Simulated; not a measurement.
# Ge8Ba7CaZn8, a composed functional: a self-consistent calculation at fixed positions

Program: an electronic-structure code (development build), plane waves with its own PAW datasets. The cell is a crystal's, with a point defect. It was generated, and needn't be a real material.

## Input

Lengths are in Å, energies in eV and positions fractional. Keys for the starting density, mixing and convergence are left out.

```yaml
crystal:
  lattice:
    - [6.562825, 3.748152, 0.054489]
    - [-4.494867, 7.703544, -0.125127]
    - [4.531913, -0.135107, 9.556239]
  atoms:
    - { symbol: Ge, position: [0.044704, 0.303468, 0.267181] }
    - { symbol: Ge, position: [0.035808, 0.832698, 0.257488] }
    - { symbol: Ge, position: [0.58891, 0.082952, 0.23108] }
    - { symbol: Ge, position: [0.550749, 0.574908, 0.24865] }
    - { symbol: Ge, position: [0.471199, 0.454198, 0.755644] }
    - { symbol: Ge, position: [0.484569, 0.927757, 0.739638] }
    - { symbol: Ge, position: [0.973469, 0.167292, 0.73221] }
    - { symbol: Ge, position: [0.953798, 0.684036, 0.767469] }
    - { symbol: Ba, position: [0.983113, 0.988848, 0.994426] }
    - { symbol: Ba, position: [0.975944, 0.49547, 0.005121] }
    - { symbol: Ca, position: [0.502661, 0.217736, 0.005477] }
    - { symbol: Ba, position: [0.488805, 0.728502, 0.010352] }
    - { symbol: Ba, position: [0.272547, 0.380467, 0.487193] }
    - { symbol: Ba, position: [0.266266, 0.892001, 0.501709] }
    - { symbol: Ba, position: [0.751836, 0.125993, 0.503746] }
    - { symbol: Ba, position: [0.743652, 0.588901, 0.500996] }
    - { symbol: Zn, position: [0.342115, 0.210556, 0.728999] }
    - { symbol: Zn, position: [0.287892, 0.677137, 0.754807] }
    - { symbol: Zn, position: [0.796178, 0.429182, 0.737453] }
    - { symbol: Zn, position: [0.815074, 0.908712, 0.748038] }
    - { symbol: Zn, position: [0.192219, 0.041961, 0.243237] }
    - { symbol: Zn, position: [0.2392, 0.58547, 0.223563] }
    - { symbol: Zn, position: [0.713405, 0.334594, 0.262361] }
    - { symbol: Zn, position: [0.7329, 0.82602, 0.247615] }
kpoints:
  mp_grid: { grid: [3, 2, 2], shift: [0.5, 0.0, 0.0] }
magnetization:
  spin_polarized: false
scf:
  occupations: { method: fermi_dirac }
  lower_state_search: "off"
hamiltonian:
  pseudopotentials: { kind: paw }
  xc: { exchange: r2scan, correlation: pbesol }
basis:
  ecutwfc: 500
```

## Result

- Free energy: -104769.4489 eV per cell, -4365.3937 eV per atom (its zero depends on the PAW datasets)
- Energy extrapolated to zero smearing: -104769.3858 eV per cell
- Valence electrons: 288
- k-points at the start of the run: 8
- Spin: not polarised

Electrons near each atom are the smooth valence density's integral over a sphere (radii in Å: Ge 1.40, Ba 1.40, Ca 1.40, Zn 1.40). The spheres may overlap, only waves up to 11 Å⁻¹ are summed, and the values aren't ionic charges.

| Atom | Electrons |
|---|---|
| Ge 1 | 12.97 |
| Ge 2 | 13.26 |
| Ge 3 | 13.00 |
| Ge 4 | 13.08 |
| Ge 5 | 13.19 |
| Ge 6 | 12.92 |
| Ge 7 | 12.92 |
| Ge 8 | 13.13 |
| Ba 9 | 7.42 |
| Ba 10 | 7.37 |
| Ca 11 | 8.26 |
| Ba 12 | 7.41 |
| Ba 13 | 7.38 |
| Ba 14 | 7.38 |
| Ba 15 | 7.40 |
| Ba 16 | 7.41 |
| Zn 17 | 11.22 |
| Zn 18 | 11.33 |
| Zn 19 | 11.33 |
| Zn 20 | 11.37 |
| Zn 21 | 11.41 |
| Zn 22 | 11.24 |
| Zn 23 | 11.41 |
| Zn 24 | 11.36 |

Long-wave Fourier components of the smooth valence density, as the integral over the cell of the density times exp(-iG·r), in electrons:

| h k l | d, Å | Re | Im |
|---|---|---|---|
| 0 0 1 | 9.494 | -0.93 | -1.13 |
| 0 1 0 | 8.626 | -0.03 | 2.61 |
| 0 1 -1 | 7.388 | 1.72 | 11.5 |
| 1 0 1 | 7.056 | 0.26 | -3.47 |
| 1 0 0 | 6.987 | -1.72 | 9.64 |
| 1 -1 1 | 5.749 | -0.02 | -0.43 |
| 0 1 1 | 5.703 | -1.89 | 2.97 |
| 1 1 0 | 5.681 | 12.2 | 5.06 |
| 1 1 1 | 5.213 | -4.78 | 0.11 |
| 1 -1 0 | 5.208 | 6.63 | -1.90 |
| 1 0 2 | 4.886 | -5.59 | 1.70 |
| 1 0 -1 | 4.819 | -2.80 | 3.07 |
| 0 0 2 | 4.747 | -125 | -7.76 |
| 0 1 -2 | 4.694 | 3.27 | -1.20 |

This state isn't known to be the ground state.
